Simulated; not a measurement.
# OC2NH7, PBE: a self-consistent calculation at fixed positions

Program: an electronic-structure code (development build), plane waves with its own PAW datasets. The system is an isolated atom, molecule or cluster in a periodic box.

## Input

Lengths are in Å, energies in eV and positions fractional. Keys for the starting density, mixing and convergence are left out.

```yaml
crystal:
  lattice:
    - [11.950777, 0.0, 0.0]
    - [0.0, 10.516144, 0.0]
    - [0.0, 0.0, 12.400465]
  atoms:
    - { symbol: O, position: [0.547237162, 0.408620511, 0.411572847] }
    - { symbol: C, position: [0.518879273, 0.527360142, 0.401751556] }
    - { symbol: "N", position: [0.516086794, 0.591379489, 0.50898336] }
    - { symbol: C, position: [0.44295769, 0.532772207, 0.565942829] }
    - { symbol: H, position: [0.640432404, 0.417236194, 0.393342123] }
    - { symbol: H, position: [0.430109263, 0.526996442, 0.366674991] }
    - { symbol: H, position: [0.545177502, 0.564589818, 0.346528301] }
    - { symbol: H, position: [0.586787872, 0.581892774, 0.534564455] }
    - { symbol: H, position: [0.359567596, 0.542599477, 0.549467839] }
    - { symbol: H, position: [0.437140049, 0.583889978, 0.653471699] }
    - { symbol: H, position: [0.468521012, 0.434348165, 0.577645376] }
kpoints:
  mp_grid: { grid: [1, 1, 1], shift: [0.0, 0.0, 0.0] }
magnetization:
  spin_polarized: false
scf:
  occupations: { method: fermi_dirac }
  lower_state_search: "off"
hamiltonian:
  pseudopotentials: { kind: paw }
  xc: pbe
basis:
  ecutwfc: 420
```

## Result

- Free energy: -1560.5147 eV per cell, -141.8650 eV per atom (its zero depends on the PAW datasets)
- Energy extrapolated to zero smearing: -1560.5147 eV per cell
- Valence electrons: 26
- k-points at the start of the run: 1
- Spin: not polarised

Electrons near each atom are the smooth valence density's integral over a sphere (radii in Å: O 0.95, C 1.06, N 1.02, H 0.66). The spheres may overlap, only waves up to 11 Å⁻¹ are summed, and the values aren't ionic charges.

| Atom | Electrons |
|---|---|
| O 1 | 5.97 |
| C 2 | 5.46 |
| N 3 | 5.87 |
| C 4 | 5.13 |
| H 5 | 0.73 |
| H 6 | 0.84 |
| H 7 | 1.28 |
| H 8 | 1.21 |
| H 9 | 0.97 |
| H 10 | 0.76 |
| H 11 | 0.90 |

Long-wave Fourier components of the smooth valence density, as its integral over the cell times exp(-iG·r), in electrons:

| h k l | d, Å | Re | Im |
|---|---|---|---|
| 0 0 1 | 12.400 | -21.9 | -3.80 |
| 1 0 0 | 11.951 | -23.8 | 0.95 |
| 0 1 0 | 10.516 | -22.5 | 1.77 |
| 1 0 1 | 8.605 | 22.5 | 2.78 |
| 1 0 -1 | 8.605 | 17.5 | -4.41 |
| 0 1 1 | 8.020 | 16.8 | 1.51 |
| 0 1 -1 | 8.020 | 20.9 | -4.97 |
| 1 1 0 | 7.895 | 21.7 | -2.24 |
| 1 -1 0 | 7.895 | 19.3 | 1.18 |
| 1 1 1 | 6.660 | -18.5 | -1.35 |
| 1 1 -1 | 6.660 | -17.8 | 5.57 |
| 1 -1 1 | 6.660 | -20.2 | -3.92 |
| 1 -1 -1 | 6.660 | -12.4 | 1.49 |
| 0 0 2 | 6.200 | 12.1 | 5.24 |

This state isn't known to be the ground state.
